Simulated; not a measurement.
# CuF2Ca2Cl2, PBE with spin-orbit coupling: a self-consistent calculation at fixed positions

Program: an electronic-structure code (development build), plane waves with its own PAW datasets. The cell is a known structure type with other elements put in, then strained and with its atoms displaced. It was generated, and needn't be a real material.

## Input

Lengths are in Å, energies in eV and positions fractional. Keys for the starting density, mixing and convergence are left out.

```yaml
crystal:
  lattice:
    - [0.003891, 4.039657, 0.003432]
    - [4.045396, 0.003891, -0.00773]
    - [2.039615, 2.015127, -7.80632]
  atoms:
    - { symbol: Cu, position: [0.993114, 0.040365, 0.962445], spin: 1, spin_axis: [0.24526, 0.24231, -0.93869] }
    - { symbol: F, position: [0.497294, 0.020433, 0.999094] }
    - { symbol: F, position: [0.012742, 0.551712, 0.030119] }
    - { symbol: Ca, position: [0.443495, 0.445509, 0.196684] }
    - { symbol: Ca, position: [0.612803, 0.607525, 0.791302] }
    - { symbol: Cl, position: [0.15961, 0.121646, 0.634293] }
    - { symbol: Cl, position: [0.835498, 0.821477, 0.352512] }
kpoints:
  mp_grid: { grid: [5, 5, 3], shift: [0.0, 0.0, 0.0] }
magnetization:
  noncollinear: true
  spin_orbit: true
scf:
  occupations: { method: fermi_dirac }
hamiltonian:
  pseudopotentials: { kind: paw_fr }
  xc: pbe
basis:
  ecutwfc: 420
```

## Result

- Free energy: -14042.4528 eV per cell, -2006.0647 eV per atom (its zero depends on the PAW datasets)
- Energy extrapolated to zero smearing: -14042.4135 eV per cell
- Valence electrons: 67
- k-points at the start of the run: 75
- Spin: spinor wavefunctions, with every site's spin moment under 0.01 μB

Electrons near each atom are the smooth valence density's integral over a sphere (radii in Å: Cu 1.40, F 0.96, Ca 1.40, Cl 1.28). The spheres may overlap, only waves up to 11 Å⁻¹ are summed, and the values aren't ionic charges.

| Atom | Electrons |
|---|---|
| Cu 1 | 18.88 |
| F 2 | 6.74 |
| F 3 | 6.74 |
| Ca 4 | 8.38 |
| Ca 5 | 8.40 |
| Cl 6 | 6.22 |
| Cl 7 | 6.21 |

Long-wave Fourier components of the smooth valence density, as its integral over the cell times exp(-iG·r), in electrons:

| h k l | d, Å | Re | Im |
|---|---|---|---|
| 0 0 1 | 7.804 | 28.2 | 2.88 |
| 0 1 1 | 3.920 | 9.57 | 3.66 |
| 1 0 0 | 3.912 | 9.75 | 2.25 |
| 0 1 0 | 3.912 | 9.72 | 0.06 |
| 1 0 1 | 3.909 | 8.63 | 4.27 |
| 0 0 2 | 3.902 | 13.1 | 4.22 |
| 0 1 2 | 3.200 | 14.4 | 3.86 |
| 1 0 -1 | 3.193 | 9.71 | -2.74 |
| 1 0 2 | 3.188 | 10.2 | 3.56 |
| 0 1 -1 | 3.188 | 7.94 | -8.66 |
| 1 1 1 | 2.861 | 20.7 | 2.17 |
| 1 -1 0 | 2.856 | 20.4 | 1.01 |
| 1 1 2 | 2.688 | 0.66 | 6.15 |
| 1 -1 -1 | 2.685 | 2.94 | -1.29 |

This state isn't known to be the ground state.
